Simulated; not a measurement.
# Sr2MoVO6, a composed functional: a self-consistent calculation at fixed positions

Program: an electronic-structure code (development build), plane waves with its own PAW datasets. The cell is a known structure type with other elements put in, at an estimated volume. It was generated, and needn't be a real material.

## Input

Lengths are in Å, energies in eV and positions fractional. Keys for the starting density, mixing and convergence are left out.

```yaml
crystal:
  lattice:
    - [0.0, 5.53036541, 0.0]
    - [5.53036541, 0.0, 0.0]
    - [2.76518221, 2.76518221, -3.92367203]
  atoms:
    - { symbol: Sr, position: [0.75, 0.25, 0.5] }
    - { symbol: Sr, position: [0.25, 0.75, 0.5] }
    - { symbol: Mo, position: [0.5, 0.5, 0.0] }
    - { symbol: V, position: [0.0, 0.0, 0.0] }
    - { symbol: O, position: [0.235, 0.235, 0.53] }
    - { symbol: O, position: [0.765, 0.765, 0.47] }
    - { symbol: O, position: [0.248, 0.248, 0.0] }
    - { symbol: O, position: [0.248, 0.752, 0.0] }
    - { symbol: O, position: [0.752, 0.752, 0.0] }
    - { symbol: O, position: [0.752, 0.248, 0.0] }
kpoints:
  mp_grid: { grid: [4, 4, 5], shift: [0.0, 0.0, 0.5] }
magnetization:
  spin_polarized: false
scf:
  occupations: { method: fermi_dirac }
  lower_state_search: "off"
hamiltonian:
  pseudopotentials: { kind: paw }
  xc: { exchange: { b88: 0.9, slater: 0.1 }, correlation: pbe }
basis:
  ecutwfc: 420
```

## Result

- Free energy: -18357.5931 eV per cell, -1835.7593 eV per atom (its zero depends on the PAW datasets)
- Energy extrapolated to zero smearing: -18357.5307 eV per cell
- Valence electrons: 83
- k-points at the start of the run: 27
- Spin: not polarised

Electrons near each atom are the smooth valence density's integral over a sphere (radii in Å: Sr 1.40, Mo 1.40, V 1.40, O 0.95). The spheres may overlap, only waves up to 11 Å⁻¹ are summed, and the values aren't ionic charges.

| Atom | Electrons |
|---|---|
| Sr 1 | 8.06 |
| Sr 2 | 8.06 |
| Mo 3 | 13.32 |
| V 4 | 13.72 |
| O 5 | 5.73 |
| O 6 | 5.73 |
| O 7 | 5.74 |
| O 8 | 5.74 |
| O 9 | 5.74 |
| O 10 | 5.74 |

Long-wave Fourier components of the smooth valence density, as its integral over the cell times exp(-iG·r), in electrons:

| h k l | d, Å | Re | Im |
|---|---|---|---|
| 0 1 1 | 4.521 | 1.24 | 0.00 |
| 1 0 0 | 4.521 | 1.24 | 0.00 |
| 0 1 0 | 4.521 | 1.24 | 0.00 |
| 1 0 1 | 4.521 | 1.24 | 0.00 |
| 0 0 1 | 3.924 | 17.4 | 0.00 |
| 1 1 1 | 3.911 | 17.3 | 0.00 |
| 1 -1 0 | 3.911 | 17.3 | 0.00 |
| 1 1 0 | 2.770 | 14.7 | 0.00 |
| 1 1 2 | 2.770 | 14.7 | 0.00 |
| 1 -1 1 | 2.770 | 14.7 | 0.00 |
| 1 -1 -1 | 2.770 | 14.7 | 0.00 |
| 0 2 1 | 2.765 | 14.5 | 0.00 |
| 2 0 1 | 2.765 | 14.5 | 0.00 |
| 0 1 -1 | 2.365 | -0.85 | 0.00 |

This state isn't known to be the ground state.
